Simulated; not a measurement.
# Ba2Tb2F12, PBE: a self-consistent calculation at fixed positions

Program: an electronic-structure code (development build), plane waves with its own PAW datasets. The cell matches entry 2006096 of the Crystallography Open Database, at 0.993 times its volume per atom.

## Input

Lengths are in Å, energies in eV and positions fractional. Keys for the starting density, mixing and convergence are left out.

```yaml
crystal:
  lattice:
    - [3.87198, 5.743861, 0.0]
    - [3.87198, -5.743861, 0.0]
    - [0.0, 0.0, -5.511273]
  atoms:
    - { symbol: Ba, position: [0.25, 0.75, 0.55642] }
    - { symbol: Ba, position: [0.75, 0.25, 0.44358] }
    - { symbol: Tb, position: [0.25, 0.25, 0.0] }
    - { symbol: Tb, position: [0.75, 0.75, 0.0] }
    - { symbol: F, position: [0.43, 0.57, 0.8443] }
    - { symbol: F, position: [0.07, 0.93, 0.8443] }
    - { symbol: F, position: [0.57, 0.43, 0.1557] }
    - { symbol: F, position: [0.93, 0.07, 0.1557] }
    - { symbol: F, position: [0.6779, 0.9341, 0.7459] }
    - { symbol: F, position: [0.8221, 0.5659, 0.7459] }
    - { symbol: F, position: [0.9341, 0.6779, 0.2541] }
    - { symbol: F, position: [0.5659, 0.8221, 0.2541] }
    - { symbol: F, position: [0.3221, 0.0659, 0.2541] }
    - { symbol: F, position: [0.1779, 0.4341, 0.2541] }
    - { symbol: F, position: [0.0659, 0.3221, 0.7459] }
    - { symbol: F, position: [0.4341, 0.1779, 0.7459] }
kpoints:
  mp_grid: { grid: [3, 3, 3], shift: [0.0, 0.0, 0.5] }
magnetization:
  spin_polarized: false
scf:
  occupations: { method: fermi_dirac }
  lower_state_search: "off"
hamiltonian:
  pseudopotentials: { kind: paw }
  xc: pbe
basis:
  ecutwfc: 420
```

## Result

- Free energy: -41497.8331 eV per cell, -2593.6146 eV per atom (its zero depends on the PAW datasets)
- Energy extrapolated to zero smearing: -41497.0440 eV per cell
- Valence electrons: 142
- k-points at the start of the run: 8
- Spin: not polarised

Electrons near each atom are the smooth valence density's integral over a sphere (radii in Å: Ba 1.40, Tb 1.40, F 0.96). The spheres may overlap, only waves up to 11 Å⁻¹ are summed, and the values aren't ionic charges.

| Atom | Electrons |
|---|---|
| Ba 1 | 7.36 |
| Ba 2 | 7.36 |
| Tb 3 | 17.17 |
| Tb 4 | 17.17 |
| F 5 | 6.72 |
| F 6 | 6.72 |
| F 7 | 6.72 |
| F 8 | 6.72 |
| F 9 | 6.70 |
| F 10 | 6.70 |
| F 11 | 6.70 |
| F 12 | 6.70 |
| F 13 | 6.70 |
| F 14 | 6.70 |
| F 15 | 6.70 |
| F 16 | 6.70 |

Long-wave Fourier components of the smooth valence density, as its integral over the cell times exp(-iG·r), in electrons:

| h k l | d, Å | Re | Im |
|---|---|---|---|
| 1 -1 0 | 5.744 | 32.6 | 0.00 |
| 0 0 1 | 5.511 | 31.9 | 0.00 |
| 0 1 1 | 4.182 | -0.19 | 0.00 |
| 0 1 -1 | 4.182 | 0.19 | 0.00 |
| 1 0 1 | 4.182 | 0.19 | 0.00 |
| 1 0 -1 | 4.182 | -0.19 | 0.00 |
| 1 -1 1 | 3.977 | 45.8 | 0.00 |
| 1 -1 -1 | 3.977 | 45.8 | 0.00 |
| 1 1 0 | 3.872 | -29.8 | 0.00 |
| 0 2 0 | 3.211 | -16.0 | 0.00 |
| 2 0 0 | 3.211 | -16.0 | 0.00 |
| 1 1 1 | 3.168 | -17.5 | 0.00 |
| 1 1 -1 | 3.168 | -17.5 | 0.00 |
| 1 -2 1 | 2.914 | 5.20 | 0.00 |

This state isn't known to be the ground state.
